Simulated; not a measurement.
# Zn4Ca2Sb4, a composed functional: a self-consistent calculation at fixed positions

Program: an electronic-structure code (development build), plane waves with its own PAW datasets. The cell is a known structure type with other elements put in, at an estimated volume, with no exact symmetry. It was generated, and needn't be a real material.

## Input

Lengths are in Å, energies in eV and positions fractional. Keys for the starting density, mixing and convergence are left out.

```yaml
crystal:
  lattice:
    - [6.53187354, 3.7497568, 0.16771801]
    - [-2.09472774, 3.60675288, 0.0236548]
    - [0.12106477, 0.11580298, 7.34590392]
  atoms:
    - { symbol: Zn, position: [0.157759, 0.543108, 0.629154] }
    - { symbol: Zn, position: [0.651819, 0.997395, 0.636743] }
    - { symbol: Zn, position: [0.326043, 0.02513, 0.356506] }
    - { symbol: Zn, position: [0.829594, 0.489149, 0.372805] }
    - { symbol: Ca, position: [0.980999, 0.983686, 0.005461] }
    - { symbol: Ca, position: [0.506045, 0.493427, 0.023303] }
    - { symbol: Sb, position: [0.187001, 0.566237, 0.242348] }
    - { symbol: Sb, position: [0.665946, 0.937806, 0.255947] }
    - { symbol: Sb, position: [0.341378, 0.971073, 0.771984] }
    - { symbol: Sb, position: [0.830611, 0.47187, 0.75202] }
kpoints:
  mp_grid: { grid: [3, 4, 3], shift: [0.5, 0.5, 0.5] }
magnetization:
  spin_polarized: false
scf:
  occupations: { method: fermi_dirac }
  lower_state_search: "off"
hamiltonian:
  pseudopotentials: { kind: paw }
  xc: { exchange: { pbe: 0.18, slater: 0.82 }, correlation: lda }
basis:
  ecutwfc: 420
```

## Result

- Free energy: -42125.4433 eV per cell, -4212.5443 eV per atom (its zero depends on the PAW datasets)
- Energy extrapolated to zero smearing: -42125.4403 eV per cell
- Valence electrons: 128
- k-points at the start of the run: 18
- Spin: not polarised

Electrons near each atom are the smooth valence density's integral over a sphere (radii in Å: Zn 1.40, Ca 1.40, Sb 1.40). The spheres may overlap, only waves up to 11 Å⁻¹ are summed, and the values aren't ionic charges.

| Atom | Electrons |
|---|---|
| Zn 1 | 11.27 |
| Zn 2 | 11.37 |
| Zn 3 | 11.43 |
| Zn 4 | 11.33 |
| Ca 5 | 8.55 |
| Ca 6 | 8.62 |
| Sb 7 | 13.42 |
| Sb 8 | 13.43 |
| Sb 9 | 13.36 |
| Sb 10 | 13.39 |

Long-wave Fourier components of the smooth valence density, as its integral over the cell times exp(-iG·r), in electrons:

| h k l | d, Å | Re | Im |
|---|---|---|---|
| 1 0 0 | 7.526 | -2.61 | 0.69 |
| 0 0 1 | 7.340 | -10.0 | -1.84 |
| 1 0 1 | 5.375 | -2.87 | 0.25 |
| 1 0 -1 | 5.142 | 1.07 | -2.61 |
| 0 1 0 | 4.171 | 0.31 | 9.87 |
| 2 0 0 | 3.763 | -26.9 | 1.09 |
| 0 0 2 | 3.670 | -32.6 | 0.37 |
| 1 -1 0 | 3.656 | -29.7 | -1.39 |
| 0 1 1 | 3.644 | 5.91 | 0.74 |
| 1 1 0 | 3.640 | -20.1 | -0.83 |
| 0 1 -1 | 3.609 | -3.18 | -0.27 |
| 2 0 1 | 3.411 | 13.0 | 7.87 |
| 1 0 2 | 3.358 | 3.33 | 1.63 |
| 1 1 1 | 3.302 | 33.2 | 0.27 |

This state isn't known to be the ground state.
